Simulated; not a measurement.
# La3I3Na3, a composed functional: a self-consistent calculation at fixed positions

Program: an electronic-structure code (development build), plane waves with its own PAW datasets. The cell is a known structure type with other elements put in, at an estimated volume. It was generated, and needn't be a real material.

## Input

Lengths are in Å, energies in eV and positions fractional. Keys for the starting density, mixing and convergence are left out.

```yaml
crystal:
  lattice:
    - [4.454291, 7.715054, 0.0]
    - [-4.454291, 7.715054, 0.0]
    - [0.0, 0.0, 5.279198]
  atoms:
    - { symbol: La, position: [0.4195, 0.5805, 0.0] }
    - { symbol: La, position: [0.5805, 0.0, 0.0] }
    - { symbol: La, position: [0.0, 0.4195, 0.0] }
    - { symbol: I, position: [0.0, 0.0, 0.0] }
    - { symbol: Na, position: [0.241, 0.0, 0.5] }
    - { symbol: Na, position: [0.0, 0.759, 0.5] }
    - { symbol: Na, position: [0.759, 0.241, 0.5] }
    - { symbol: I, position: [0.6667, 0.6666, 0.5] }
    - { symbol: I, position: [0.3333, 0.3334, 0.5] }
kpoints:
  mp_grid: { grid: [3, 3, 4], shift: [0.0, 0.0, 0.0] }
magnetization:
  spin_polarized: false
scf:
  occupations: { method: fermi_dirac }
  lower_state_search: "off"
hamiltonian:
  pseudopotentials: { kind: paw }
  xc: { exchange: r2scan, correlation: pbe }
basis:
  ecutwfc: 500
```

## Result

- Free energy: -45843.3035 eV per cell, -5093.7004 eV per atom (its zero depends on the PAW datasets)
- Energy extrapolated to zero smearing: -45843.0933 eV per cell
- Valence electrons: 111
- k-points at the start of the run: 12
- Spin: not polarised

Electrons near each atom are the smooth valence density's integral over a sphere (radii in Å: La 1.40, I 1.40, Na 1.40). The spheres may overlap, only waves up to 11 Å⁻¹ are summed, and the values aren't ionic charges.

| Atom | Electrons |
|---|---|
| La 1 | 8.10 |
| La 2 | 8.10 |
| La 3 | 8.10 |
| I 4 | 15.07 |
| Na 5 | 8.19 |
| Na 6 | 8.19 |
| Na 7 | 8.19 |
| I 8 | 15.05 |
| I 9 | 15.05 |

Long-wave Fourier components of the smooth valence density, as its integral over the cell times exp(-iG·r), in electrons:

| h k l | d, Å | Re | Im |
|---|---|---|---|
| 0 1 0 | 7.715 | 2.57 | 0.00 |
| 1 0 0 | 7.715 | 2.59 | 0.00 |
| 1 1 0 | 7.715 | 2.59 | 0.00 |
| 0 0 1 | 5.279 | -15.0 | 0.00 |
| 1 -1 0 | 4.454 | 24.7 | -2.60 |
| 1 2 0 | 4.454 | 24.7 | -2.60 |
| 2 1 0 | 4.454 | 24.7 | 2.60 |
| 0 1 1 | 4.357 | 12.9 | 0.00 |
| 0 1 -1 | 4.357 | 12.9 | 0.00 |
| 1 0 1 | 4.357 | 12.9 | 0.00 |
| 1 0 -1 | 4.357 | 12.9 | 0.00 |
| 1 1 1 | 4.357 | 12.9 | 0.00 |
| 1 1 -1 | 4.357 | 12.9 | 0.00 |
| 0 2 0 | 3.857 | 4.16 | 0.00 |

This state isn't known to be the ground state.
